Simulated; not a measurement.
# ThAu2In, a composed functional: a self-consistent calculation at fixed positions

Program: an electronic-structure code (development build), plane waves with its own PAW datasets. The cell is strained, with displaced atoms. It was generated, and needn't be a real material.

## Input

Lengths are in Å, energies in eV and positions fractional. Keys for the starting density, mixing and convergence are left out.

```yaml
crystal:
  lattice:
    - [-0.095006, 3.557666, 3.367722]
    - [3.529975, -0.110509, 3.383226]
    - [3.463786, 3.506981, -0.044321]
  atoms:
    - { symbol: Th, position: [0.462417, 0.561437, 0.522427] }
    - { symbol: Au, position: [0.243058, 0.220906, 0.267122] }
    - { symbol: Au, position: [0.788655, 0.783854, 0.688011] }
    - { symbol: In, position: [0.917953, 0.078838, 0.963819] }
kpoints:
  mp_grid: { grid: [5, 5, 5], shift: [0.0, 0.5, 0.0] }
magnetization:
  spin_polarized: false
scf:
  occupations: { method: fermi_dirac }
  lower_state_search: "off"
hamiltonian:
  pseudopotentials: { kind: paw }
  xc: { exchange: r2scan, correlation: pbe }
basis:
  ecutwfc: 500
```

## Result

- Free energy: -45179.0081 eV per cell, -11294.7520 eV per atom (its zero depends on the PAW datasets)
- Energy extrapolated to zero smearing: -45178.9756 eV per cell
- Valence electrons: 63
- k-points at the start of the run: 63
- Spin: not polarised

Electrons near each atom are the smooth valence density's integral over a sphere (radii in Å: Th 1.40, Au 1.40, In 1.40). The spheres may overlap, only waves up to 11 Å⁻¹ are summed, and the values aren't ionic charges.

| Atom | Electrons |
|---|---|
| Th 1 | 8.64 |
| Au 2 | 18.08 |
| Au 3 | 18.09 |
| In 4 | 11.58 |

Long-wave Fourier components of the smooth valence density, as its integral over the cell times exp(-iG·r), in electrons:

| h k l | d, Å | Re | Im |
|---|---|---|---|
| 0 1 0 | 4.120 | 8.26 | -2.20 |
| 1 0 0 | 4.096 | 6.29 | 2.77 |
| 0 0 1 | 4.024 | -3.90 | 1.99 |
| 1 1 1 | 3.955 | 0.68 | 3.93 |
| 1 0 1 | 3.584 | -15.2 | 5.27 |
| 0 1 1 | 3.542 | -13.7 | -8.27 |
| 1 1 0 | 3.397 | -11.3 | 2.24 |
| 1 -1 0 | 2.578 | 25.6 | 5.24 |
| 0 1 -1 | 2.487 | 24.2 | -7.39 |
| 1 1 2 | 2.464 | 26.2 | 5.02 |
| 1 0 -1 | 2.463 | 25.2 | -1.62 |
| 2 1 1 | 2.445 | 24.9 | 2.76 |
| 1 2 1 | 2.441 | 25.7 | -2.64 |
| 1 -1 1 | 2.184 | -4.42 | 4.08 |

This state isn't known to be the ground state.
